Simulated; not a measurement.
# O6W2, r2SCAN with spin-orbit coupling: a self-consistent calculation at fixed positions

Program: an electronic-structure code (development build), plane waves with its own PAW datasets. The cell is strained, with displaced atoms. It was generated, and needn't be a real material.

## Input

Lengths are in Å, energies in eV and positions fractional. Keys for the starting density, mixing and convergence are left out.

```yaml
crystal:
  lattice:
    - [5.52767265, -0.04864853, 0.02596198]
    - [-0.04864853, 5.57511621, 0.07432289]
    - [0.01749328, 0.05007902, 3.70729112]
  atoms:
    - { symbol: O, position: [0.25529741, 0.23700108, 0.4853196] }
    - { symbol: O, position: [0.73672903, 0.74490917, 0.54513814] }
    - { symbol: W, position: [0.25520283, 0.24654845, 0.9380927], spin: 1, spin_axis: [0.00472, 0.01351, 0.9999] }
    - { symbol: W, position: [0.76262919, 0.74563064, 0.08416872], spin: 1, spin_axis: [0.00472, 0.01351, 0.9999] }
    - { symbol: O, position: [0.99699969, 0.99663218, 0.0107989] }
    - { symbol: O, position: [0.48348463, 0.0120181, 0.00863183] }
    - { symbol: O, position: [0.50027086, 0.49995305, 0.00345917] }
    - { symbol: O, position: [0.00185356, 0.49605894, 0.01696606] }
kpoints:
  mp_grid: { grid: [3, 3, 5], shift: [0.0, 0.5, 0.5] }
magnetization:
  noncollinear: true
  spin_orbit: true
scf:
  occupations: { method: fermi_dirac, width: 0.0192 }
hamiltonian:
  pseudopotentials: { kind: paw_fr }
  xc: r2scan
basis:
  ecutwfc: 500
```

## Result

- Free energy: -24158.8913 eV per cell, -3019.8614 eV per atom (its zero depends on the PAW datasets)
- Energy extrapolated to zero smearing: -24158.8913 eV per cell
- Valence electrons: 64
- k-points at the start of the run: 45
- Spin: spinor wavefunctions, with every site's spin moment under 0.01 μB

Electrons near each atom are the smooth valence density's integral over a sphere (radii in Å: O 0.95, W 1.40). The spheres may overlap, only waves up to 11 Å⁻¹ are summed, and the values aren't ionic charges.

| Atom | Electrons |
|---|---|
| O 1 | 5.98 |
| O 2 | 5.93 |
| W 3 | 13.65 |
| W 4 | 13.29 |
| O 5 | 5.78 |
| O 6 | 5.74 |
| O 7 | 5.74 |
| O 8 | 5.73 |

Long-wave Fourier components of the smooth valence density, as the integral over the cell of the density times exp(-iG·r), in electrons:

| h k l | d, Å | Re | Im |
|---|---|---|---|
| 0 1 0 | 5.573 | 0.18 | -0.46 |
| 1 0 0 | 5.527 | -0.15 | -0.60 |
| 1 -1 0 | 3.959 | 28.1 | -2.59 |
| 1 1 0 | 3.890 | -27.8 | -0.26 |
| 0 0 1 | 3.706 | 25.5 | -1.38 |
| 0 1 1 | 3.125 | 4.56 | -0.55 |
| 1 0 1 | 3.092 | 5.56 | -1.67 |
| 1 0 -1 | 3.064 | -3.95 | 0.20 |
| 0 1 -1 | 3.048 | -4.98 | -0.79 |
| 0 2 0 | 2.787 | -4.41 | -1.89 |
| 2 0 0 | 2.763 | -4.31 | 2.05 |
| 1 -1 -1 | 2.722 | 3.45 | -1.62 |
| 1 1 1 | 2.718 | -2.74 | 1.31 |
| 1 -1 1 | 2.689 | 2.72 | -0.99 |

This state isn't known to be the ground state.
